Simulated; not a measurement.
# In6Bi2Ag2, a composed functional: a self-consistent calculation at fixed positions

Program: an electronic-structure code (development build), plane waves with its own PAW datasets. The cell is a known structure type with other elements put in, then strained and with its atoms displaced. It was generated, and needn't be a real material.

## Input

Lengths are in Å, energies in eV and positions fractional. Keys for the starting density, mixing and convergence are left out.

```yaml
crystal:
  lattice:
    - [6.755429, 0.214003, 0.135838]
    - [-3.192382, 5.993707, -0.141258]
    - [0.005822, -4.147791, 6.716631]
  atoms:
    - { symbol: In, position: [0.553295, 0.518065, 0.860831] }
    - { symbol: In, position: [0.360085, 0.859156, 0.765309] }
    - { symbol: In, position: [0.927589, 0.204788, 0.771552] }
    - { symbol: In, position: [0.480681, 0.547261, 0.226556] }
    - { symbol: In, position: [0.726847, 0.206942, 0.259521] }
    - { symbol: In, position: [0.048813, 0.789888, 0.204783] }
    - { symbol: Bi, position: [0.321991, 0.671992, 0.033347] }
    - { symbol: Bi, position: [0.675484, 0.301023, 0.969993] }
    - { symbol: Ag, position: [0.158948, 0.271925, 0.398662] }
    - { symbol: Ag, position: [0.842182, 0.704742, 0.568479] }
kpoints:
  mp_grid: { grid: [3, 4, 3], shift: [0.5, 0.5, 0.0] }
magnetization:
  spin_polarized: false
scf:
  occupations: { method: fermi_dirac }
  lower_state_search: "off"
hamiltonian:
  pseudopotentials: { kind: paw }
  xc:
    exchange: { pbe: { weight: 1.0, kappa: 1.11, mu: 0.1702 } }
    correlation: lyp
basis:
  ecutwfc: 420
```

## Result

- Free energy: -73024.2092 eV per cell, -7302.4209 eV per atom (its zero depends on the PAW datasets)
- Energy extrapolated to zero smearing: -73024.1403 eV per cell
- Valence electrons: 146
- k-points at the start of the run: 18
- Spin: not polarised

Electrons near each atom are the smooth valence density's integral over a sphere (radii in Å: In 1.40, Bi 1.40, Ag 1.40). The spheres may overlap, only waves up to 11 Å⁻¹ are summed, and the values aren't ionic charges.

| Atom | Electrons |
|---|---|
| In 1 | 11.97 |
| In 2 | 11.64 |
| In 3 | 11.73 |
| In 4 | 11.71 |
| In 5 | 11.53 |
| In 6 | 11.73 |
| Bi 7 | 13.53 |
| Bi 8 | 13.65 |
| Ag 9 | 18.02 |
| Ag 10 | 17.99 |

Long-wave Fourier components of the smooth valence density, as its integral over the cell times exp(-iG·r), in electrons:

| h k l | d, Å | Re | Im |
|---|---|---|---|
| 0 0 1 | 6.662 | 9.52 | -5.55 |
| 0 1 -1 | 5.869 | -1.72 | -4.16 |
| 1 0 0 | 5.839 | -2.02 | 6.03 |
| 1 -1 0 | 5.456 | 4.47 | 2.64 |
| 0 1 0 | 5.141 | -21.5 | 1.12 |
| 1 0 -1 | 5.129 | -18.6 | 3.10 |
| 1 -1 1 | 5.087 | -25.2 | -4.52 |
| 0 1 -2 | 3.913 | -51.5 | 7.86 |
| 1 0 1 | 3.901 | -36.4 | -4.65 |
| 1 -1 -1 | 3.686 | -25.4 | 6.37 |
| 1 1 -1 | 3.579 | 27.5 | 5.83 |
| 1 -2 1 | 3.385 | 12.2 | -6.29 |
| 2 -1 0 | 3.371 | 27.5 | -6.15 |
| 1 -1 2 | 3.356 | -7.57 | -2.27 |

This state isn't known to be the ground state.
